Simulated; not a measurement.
# ZnCl2Cu4Sb4, r2SCAN: a self-consistent calculation at fixed positions

Program: an electronic-structure code (development build), plane waves with its own PAW datasets. The cell is a stack of two films. It was generated, and needn't be a real material.

## Input

Lengths are in Å, energies in eV and positions fractional. Keys for the starting density, mixing and convergence are left out.

```yaml
crystal:
  lattice:
    - [3.607328, 0.002575, 0.003561]
    - [-0.936953, 3.361785, 0.011412]
    - [0.020185, 0.075194, 20.392179]
  atoms:
    - { symbol: Zn, position: [0.333333, 0.691991, 0.039169] }
    - { symbol: Cl, position: [0.284128, 0.690826, 0.259933] }
    - { symbol: Cl, position: [0.967368, 0.004431, 0.107063] }
    - { symbol: Cu, position: [0.889087, 0.327947, 0.447263], spin: 1.0 }
    - { symbol: Cu, position: [0.869157, 0.327055, 0.61584], spin: 1.0 }
    - { symbol: Cu, position: [0.855121, 0.314069, 0.785725], spin: 1.0 }
    - { symbol: Cu, position: [0.87151, 0.332939, 0.951732], spin: 1.0 }
    - { symbol: Sb, position: [0.356413, 0.82174, 0.363086] }
    - { symbol: Sb, position: [0.372385, 0.85334, 0.531254] }
    - { symbol: Sb, position: [0.359841, 0.843378, 0.69688] }
    - { symbol: Sb, position: [0.374828, 0.82803, 0.862398] }
kpoints:
  mp_grid: { grid: [5, 5, 1], shift: [0.0, 0.0, 0.0] }
magnetization:
  spin_polarized: true
scf:
  occupations: { method: fermi_dirac }
hamiltonian:
  pseudopotentials: { kind: paw }
  xc: r2scan
basis:
  ecutwfc: 500
```

## Result

- Free energy: -58012.3582 eV per cell, -5273.8507 eV per atom (its zero depends on the PAW datasets)
- Energy extrapolated to zero smearing: -58012.2911 eV per cell
- Valence electrons: 162
- k-points at the start of the run: 13
- Spin: collinear, with every site's spin moment under 0.01 μB

Electrons near each atom are the smooth valence density's integral over a sphere (radii in Å: Zn 1.40, Cl 1.28, Cu 1.40, Sb 1.40). The spheres may overlap, only waves up to 11 Å⁻¹ are summed, and the values aren't ionic charges.

| Atom | Electrons |
|---|---|
| Zn 1 | 10.97 |
| Cl 2 | 6.34 |
| Cl 3 | 6.19 |
| Cu 4 | 18.37 |
| Cu 5 | 18.37 |
| Cu 6 | 18.40 |
| Cu 7 | 18.23 |
| Sb 8 | 13.19 |
| Sb 9 | 13.03 |
| Sb 10 | 13.01 |
| Sb 11 | 13.02 |

Long-wave Fourier components of the smooth valence density, as its integral over the cell times exp(-iG·r), in electrons:

| h k l | d, Å | Re | Im |
|---|---|---|---|
| 0 0 1 | 20.392 | -12.6 | 33.3 |
| 0 0 2 | 10.196 | 17.9 | 14.3 |
| 0 0 3 | 6.797 | 6.92 | -7.00 |
| 0 0 4 | 5.098 | -1.36 | -0.95 |
| 0 0 5 | 4.078 | 11.8 | -5.40 |
| 1 0 0 | 3.476 | 15.1 | 4.19 |
| 1 0 1 | 3.428 | -16.4 | 5.80 |
| 1 0 -1 | 3.424 | 17.2 | -8.21 |
| 0 0 6 | 3.399 | -7.65 | 18.8 |
| 0 1 0 | 3.362 | -8.57 | -9.48 |
| 0 1 1 | 3.321 | 15.2 | 0.22 |
| 0 1 -1 | 3.314 | -22.4 | 8.84 |
| 1 0 2 | 3.294 | 7.18 | 4.87 |
| 1 0 -2 | 3.286 | 10.9 | 6.97 |

This state isn't known to be the ground state.
